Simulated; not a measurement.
# SrPdSn3, PBE: a self-consistent calculation at fixed positions

Program: an electronic-structure code (development build), plane waves with its own PAW datasets. The cell matches entry 1523463 of the Crystallography Open Database, at 1.033 times its volume per atom.

## Input

Lengths are in Å, energies in eV and positions fractional. Keys for the starting density, mixing and convergence are left out.

```yaml
crystal:
  lattice:
    - [0.0, 4.842283, 0.0]
    - [4.842283, 0.0, 0.0]
    - [2.421142, 2.421142, -5.676288]
  atoms:
    - { symbol: Sr, position: [0.0, 0.0, 0.0] }
    - { symbol: Pd, position: [0.642, 0.642, 0.716] }
    - { symbol: Sn, position: [0.745, 0.245, 0.51] }
    - { symbol: Sn, position: [0.245, 0.745, 0.51] }
    - { symbol: Sn, position: [0.409, 0.409, 0.182] }
kpoints:
  mp_grid: { grid: [4, 4, 3], shift: [0.0, 0.0, 0.5] }
magnetization:
  spin_polarized: false
scf:
  occupations: { method: fermi_dirac }
  lower_state_search: "off"
hamiltonian:
  pseudopotentials: { kind: paw }
  xc: pbe
basis:
  ecutwfc: 420
```

## Result

- Free energy: -28592.6933 eV per cell, -5718.5387 eV per atom (its zero depends on the PAW datasets)
- Energy extrapolated to zero smearing: -28592.6751 eV per cell
- Valence electrons: 70
- k-points at the start of the run: 17
- Spin: not polarised

Electrons near each atom are the smooth valence density's integral over a sphere (radii in Å: Sr 1.40, Pd 1.40, Sn 1.40). The spheres may overlap, only waves up to 11 Å⁻¹ are summed, and the values aren't ionic charges.

| Atom | Electrons |
|---|---|
| Sr 1 | 7.98 |
| Pd 2 | 17.39 |
| Sn 3 | 12.26 |
| Sn 4 | 12.26 |
| Sn 5 | 12.30 |

Long-wave Fourier components of the smooth valence density, as its integral over the cell times exp(-iG·r), in electrons:

| h k l | d, Å | Re | Im |
|---|---|---|---|
| 0 0 1 | 5.676 | -14.3 | 6.28 |
| 0 1 0 | 4.454 | -11.6 | 5.68 |
| 0 1 1 | 4.454 | -11.6 | -5.67 |
| 1 0 0 | 4.454 | -11.6 | 5.68 |
| 1 0 1 | 4.454 | -11.6 | -5.67 |
| 1 1 1 | 3.424 | 9.00 | 0.00 |
| 1 -1 0 | 3.424 | 9.00 | 0.00 |
| 0 1 2 | 2.982 | 16.1 | 2.84 |
| 0 1 -1 | 2.982 | 16.1 | -2.83 |
| 1 0 2 | 2.982 | 16.1 | 2.84 |
| 1 0 -1 | 2.982 | 16.1 | -2.83 |
| 1 1 0 | 2.932 | 21.2 | -2.92 |
| 1 1 2 | 2.932 | 21.2 | 2.91 |
| 1 -1 1 | 2.932 | 21.2 | 2.91 |

This state isn't known to be the ground state.
